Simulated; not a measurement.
# MnBa2TeO6, r2SCAN: a self-consistent calculation at fixed positions

Program: an electronic-structure code (development build), plane waves with its own PAW datasets. The cell is a slab in vacuum. It was generated, and needn't be a real material.

## Input

Lengths are in Å, energies in eV and positions fractional. Keys for the starting density, mixing and convergence are left out.

```yaml
crystal:
  lattice:
    - [5.648005, 0.0, 0.0]
    - [0.0164, 5.664323, 0.0]
    - [0.0, 0.0, 11.204785]
  atoms:
    - { symbol: Mn, position: [0.638295, 0.380032, 0.280731] }
    - { symbol: Ba, position: [0.118499, 0.389462, 0.088173] }
    - { symbol: Ba, position: [0.626269, 0.865764, 0.096663] }
    - { symbol: Te, position: [0.128225, 0.891705, 0.28097] }
    - { symbol: O, position: [0.892098, 0.124376, 0.27831] }
    - { symbol: O, position: [0.617928, 0.389158, 0.083367] }
    - { symbol: O, position: [0.347937, 0.120472, 0.274179] }
    - { symbol: O, position: [0.12231, 0.892443, 0.112036] }
    - { symbol: O, position: [0.353729, 0.652115, 0.261297] }
    - { symbol: O, position: [0.893538, 0.634331, 0.268951] }
kpoints:
  mp_grid: { grid: [3, 3, 1], shift: [0.0, 0.5, 0.0] }
magnetization:
  spin_polarized: true
scf:
  occupations: { method: fermi_dirac }
hamiltonian:
  pseudopotentials: { kind: paw }
  xc: r2scan
basis:
  ecutwfc: 500
```

## Result

- Free energy: -26241.5631 eV per cell, -2624.1563 eV per atom (its zero depends on the PAW datasets)
- Energy extrapolated to zero smearing: -26241.5351 eV per cell
- Valence electrons: 87
- k-points at the start of the run: 5
- Spin: collinear
- Total spin moment of the cell: about 4.8 μB

Electrons near each atom are the smooth valence density's integral over a sphere (radii in Å: Mn 1.40, Ba 1.40, Te 1.40, O 0.95). The spheres may overlap, only waves up to 11 Å⁻¹ are summed, and the values aren't ionic charges. The spin moments are the program's own, from other spheres that don't overlap.

| Atom | Electrons | Spin moment, μB |
|---|---|---|
| Mn 1 | 14.05 | 3.84 |
| Ba 2 | 7.36 | 0.00 |
| Ba 3 | 7.38 | 0.00 |
| Te 4 | 15.46 | 0.02 |
| O 5 | 5.78 | 0.04 |
| O 6 | 5.57 | 0.07 |
| O 7 | 5.81 | 0.04 |
| O 8 | 5.79 | 0.00 |
| O 9 | 5.77 | 0.05 |
| O 10 | 5.72 | 0.04 |

Long-wave Fourier components of the smooth valence density, as the integral over the cell of the density times exp(-iG·r), in electrons:

| h k l | d, Å | Re | Im |
|---|---|---|---|
| 0 0 1 | 11.205 | 16.0 | -69.6 |
| 0 1 0 | 5.664 | 0.98 | 0.82 |
| 1 0 0 | 5.648 | 2.79 | -1.27 |
| 0 0 2 | 5.602 | -36.6 | -7.95 |
| 0 1 1 | 5.055 | -0.62 | -1.45 |
| 0 1 -1 | 5.055 | -3.20 | 2.48 |
| 1 0 1 | 5.043 | -2.65 | -2.65 |
| 1 0 -1 | 5.043 | 0.71 | 3.29 |
| 1 1 0 | 4.005 | 23.0 | -4.31 |
| 1 -1 0 | 3.994 | 0.81 | -23.1 |
| 0 1 2 | 3.983 | -0.58 | -0.52 |
| 0 1 -2 | 3.983 | -4.96 | -2.57 |
| 1 0 2 | 3.978 | -3.38 | 2.78 |
| 1 0 -2 | 3.978 | -2.25 | 1.28 |

This state isn't known to be the ground state.
